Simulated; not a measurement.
# PdCd, r2SCAN: a self-consistent calculation at fixed positions

Program: an electronic-structure code (development build), plane waves with its own PAW datasets. The cell is a known structure type with other elements put in, at an estimated volume. It was generated, and needn't be a real material.

## Input

Lengths are in Å, energies in eV and positions fractional. Keys for the starting density, mixing and convergence are left out.

```yaml
crystal:
  lattice:
    - [3.255812, 0.0, 0.0]
    - [0.0, 3.255812, 0.0]
    - [0.0, 0.0, 3.255812]
  atoms:
    - { symbol: Pd, position: [0.0, 0.0, 0.0] }
    - { symbol: Cd, position: [0.5, 0.5, 0.5] }
kpoints:
  mp_grid: { grid: [6, 6, 6], shift: [0.0, 0.0, 0.0] }
magnetization:
  spin_polarized: false
scf:
  occupations: { method: fermi_dirac }
  lower_state_search: "off"
hamiltonian:
  pseudopotentials: { kind: paw }
  xc: r2scan
basis:
  ecutwfc: 500
```

## Result

- Free energy: -15254.8423 eV per cell, -7627.4211 eV per atom (its zero depends on the PAW datasets)
- Energy extrapolated to zero smearing: -15254.8282 eV per cell
- Valence electrons: 38
- k-points at the start of the run: 20
- Spin: not polarised

Electrons near each atom are the smooth valence density's integral over a sphere (radii in Å: Pd 1.40, Cd 1.40). The spheres may overlap, only waves up to 11 Å⁻¹ are summed, and the values aren't ionic charges.

| Atom | Electrons |
|---|---|
| Pd 1 | 17.30 |
| Cd 2 | 18.84 |

Long-wave Fourier components of the smooth valence density, as its integral over the cell times exp(-iG·r), in electrons:

| h k l | d, Å | Re | Im |
|---|---|---|---|
| 0 0 1 | 3.256 | -1.75 | 0.00 |
| 0 1 0 | 3.256 | -1.75 | 0.00 |
| 1 0 0 | 3.256 | -1.75 | 0.00 |
| 0 1 1 | 2.302 | 19.8 | 0.00 |
| 0 1 -1 | 2.302 | 19.8 | 0.00 |
| 1 0 1 | 2.302 | 19.8 | 0.00 |
| 1 0 -1 | 2.302 | 19.8 | 0.00 |
| 1 1 0 | 2.302 | 19.8 | 0.00 |
| 1 -1 0 | 2.302 | 19.8 | 0.00 |
| 1 1 1 | 1.880 | -1.81 | 0.00 |
| 1 1 -1 | 1.880 | -1.81 | 0.00 |
| 1 -1 1 | 1.880 | -1.81 | 0.00 |
| 1 -1 -1 | 1.880 | -1.81 | 0.00 |
| 0 0 2 | 1.628 | 12.0 | 0.00 |

This state isn't known to be the ground state.
